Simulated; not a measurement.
# CrO2H, r2SCAN0: a self-consistent calculation at fixed positions

Program: an electronic-structure code (development build), plane waves with its own PAW datasets. The cell matches entry 9012135 of the Crystallography Open Database, at 0.986 times its volume per atom.

## Input

Lengths are in Å, energies in eV and positions fractional. Keys for the starting density, mixing and convergence are left out.

```yaml
crystal:
  lattice:
    - [1.48269363, 0.85603035, 4.43630494]
    - [-1.48269363, 0.85603035, 4.43630494]
    - [0.0, -1.71207066, 4.43630494]
  atoms:
    - { symbol: Cr, position: [0.0, 0.0, 0.0], spin: 3.0 }
    - { symbol: O, position: [0.6075, 0.6075, 0.6075] }
    - { symbol: O, position: [0.4246, 0.4246, 0.4246] }
    - { symbol: H, position: [0.4903, 0.4903, 0.4903] }
kpoints:
  mp_grid: { grid: [3, 3, 3], shift: [0, 0, 0] }
magnetization:
  spin_polarized: true
scf:
  occupations: { method: fermi_dirac, width: 0.04 }
hamiltonian:
  pseudopotentials: { kind: paw }
  xc: r2scan0
basis:
  ecutwfc: 500
```

## Result

The hybrid ran on the mesh above. Its free energy and density were then corrected to a 7×7×7 mesh, by adding the change that an r2SCAN run showed between the two meshes.

- Free energy: -4535.6196 eV per cell, -1133.9049 eV per atom (its zero depends on the PAW datasets)
- Valence electrons: 27
- k-points at the start of the run: 6
- Spin: collinear
- Total spin moment of the cell: about 3.0 μB

Electrons near each atom are the smooth valence density's integral over a sphere (radii in Å: Cr 1.40, O 0.95, H 0.66). The spheres may overlap, only waves up to 11 Å⁻¹ are summed, and the values aren't ionic charges. The spin moments are the program's own, from other spheres that don't overlap.

| Atom | Electrons | Spin moment, μB |
|---|---|---|
| Cr 1 | 14.18 | 2.39 |
| O 2 | 5.92 | 0.04 |
| O 3 | 6.05 | 0.00 |
| H 4 | 1.36 | 0.00 |

Long-wave Fourier components of the smooth valence density, as the integral over the cell of the density times exp(-iG·r), in electrons:

| h k l | d, Å | Re | Im |
|---|---|---|---|
| 1 1 1 | 4.436 | 12.0 | -0.64 |
| 0 0 1 | 2.522 | 1.07 | 0.68 |
| 1 0 0 | 2.522 | 1.07 | 0.68 |
| 0 1 0 | 2.522 | 1.07 | 0.68 |
| 1 0 1 | 2.396 | 11.3 | -0.60 |
| 0 1 1 | 2.396 | 11.3 | -0.60 |
| 1 1 0 | 2.396 | 11.3 | -0.60 |
| 2 2 2 | 2.218 | 2.14 | 3.99 |
| 1 1 2 | 2.033 | 3.23 | 1.78 |
| 2 1 1 | 2.033 | 3.23 | 1.78 |
| 1 2 1 | 2.033 | 3.23 | 1.78 |
| 2 1 2 | 1.848 | 10.4 | -2.69 |
| 1 2 2 | 1.848 | 10.4 | -2.69 |
| 2 2 1 | 1.848 | 10.4 | -2.69 |

This state isn't known to be the ground state. The atoms' spin moments are those before the correction to the finer mesh. A hybrid can settle in a wrong state on a partly filled d or f shell, so these values are doubtful.
